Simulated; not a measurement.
# F6SiCs3, r2SCAN: a self-consistent calculation at fixed positions

Program: an electronic-structure code (development build), plane waves with its own PAW datasets. The cell is a known structure type with other elements put in, then strained and with its atoms displaced. It was generated, and needn't be a real material.

## Input

Lengths are in Å, energies in eV and positions fractional. Keys for the starting density, mixing and convergence are left out.

```yaml
crystal:
  lattice:
    - [-0.136845, 6.997856, 0.049269]
    - [6.76939, -0.136845, 0.024343]
    - [3.298992, 3.395531, -4.769941]
  atoms:
    - { symbol: F, position: [0.002154, 0.286861, 0.998901] }
    - { symbol: F, position: [0.294995, 0.004423, 0.99723] }
    - { symbol: F, position: [0.003618, 0.710246, 0.99595] }
    - { symbol: F, position: [0.713037, 0.99692, 0.994938] }
    - { symbol: Si, position: [0.999504, 0.001276, 0.99812] }
    - { symbol: F, position: [0.215535, 0.214052, 0.577684] }
    - { symbol: F, position: [0.790546, 0.785315, 0.418562] }
    - { symbol: Cs, position: [0.502698, 0.497836, 0.000784] }
    - { symbol: Cs, position: [0.749314, 0.243582, 0.50586] }
    - { symbol: Cs, position: [0.255449, 0.752718, 0.492934] }
kpoints:
  mp_grid: { grid: [3, 3, 4], shift: [0.5, 0.5, 0.5] }
magnetization:
  spin_polarized: false
scf:
  occupations: { method: fermi_dirac, width: 0.0225 }
  lower_state_search: "off"
hamiltonian:
  pseudopotentials: { kind: paw }
  xc: r2scan
basis:
  ecutwfc: 500
```

## Result

- Free energy: -22564.6758 eV per cell, -2256.4676 eV per atom (its zero depends on the PAW datasets)
- Energy extrapolated to zero smearing: -22564.6702 eV per cell
- Valence electrons: 73
- k-points at the start of the run: 18
- Spin: not polarised

Electrons near each atom are the smooth valence density's integral over a sphere (radii in Å: F 0.96, Si 1.40, Cs 1.40). The spheres may overlap, only waves up to 11 Å⁻¹ are summed, and the values aren't ionic charges.

| Atom | Electrons |
|---|---|
| F 1 | 6.72 |
| F 2 | 6.70 |
| F 3 | 6.71 |
| F 4 | 6.71 |
| Si 5 | 3.50 |
| F 6 | 6.70 |
| F 7 | 6.70 |
| Cs 8 | 6.68 |
| Cs 9 | 6.71 |
| Cs 10 | 6.71 |

Long-wave Fourier components of the smooth valence density, as its integral over the cell times exp(-iG·r), in electrons:

| h k l | d, Å | Re | Im |
|---|---|---|---|
| 1 0 0 | 5.694 | 9.04 | -0.11 |
| 1 0 1 | 5.616 | 9.30 | 0.11 |
| 0 1 0 | 5.552 | 9.74 | -0.16 |
| 0 1 1 | 5.513 | 10.1 | 0.21 |
| 1 -1 0 | 4.962 | 3.19 | 0.00 |
| 0 0 1 | 4.806 | 11.1 | 0.35 |
| 1 1 1 | 4.768 | 2.50 | -0.11 |
| 2 0 1 | 3.497 | 26.5 | -0.62 |
| 1 -1 -1 | 3.461 | -3.25 | 0.23 |
| 1 -1 1 | 3.444 | -3.41 | -0.19 |
| 1 1 0 | 3.411 | -4.14 | 0.26 |
| 0 2 1 | 3.383 | 25.5 | 0.30 |
| 1 1 2 | 3.360 | -4.26 | -0.20 |
| 2 -1 0 | 3.009 | -11.9 | 0.62 |

This state isn't known to be the ground state.
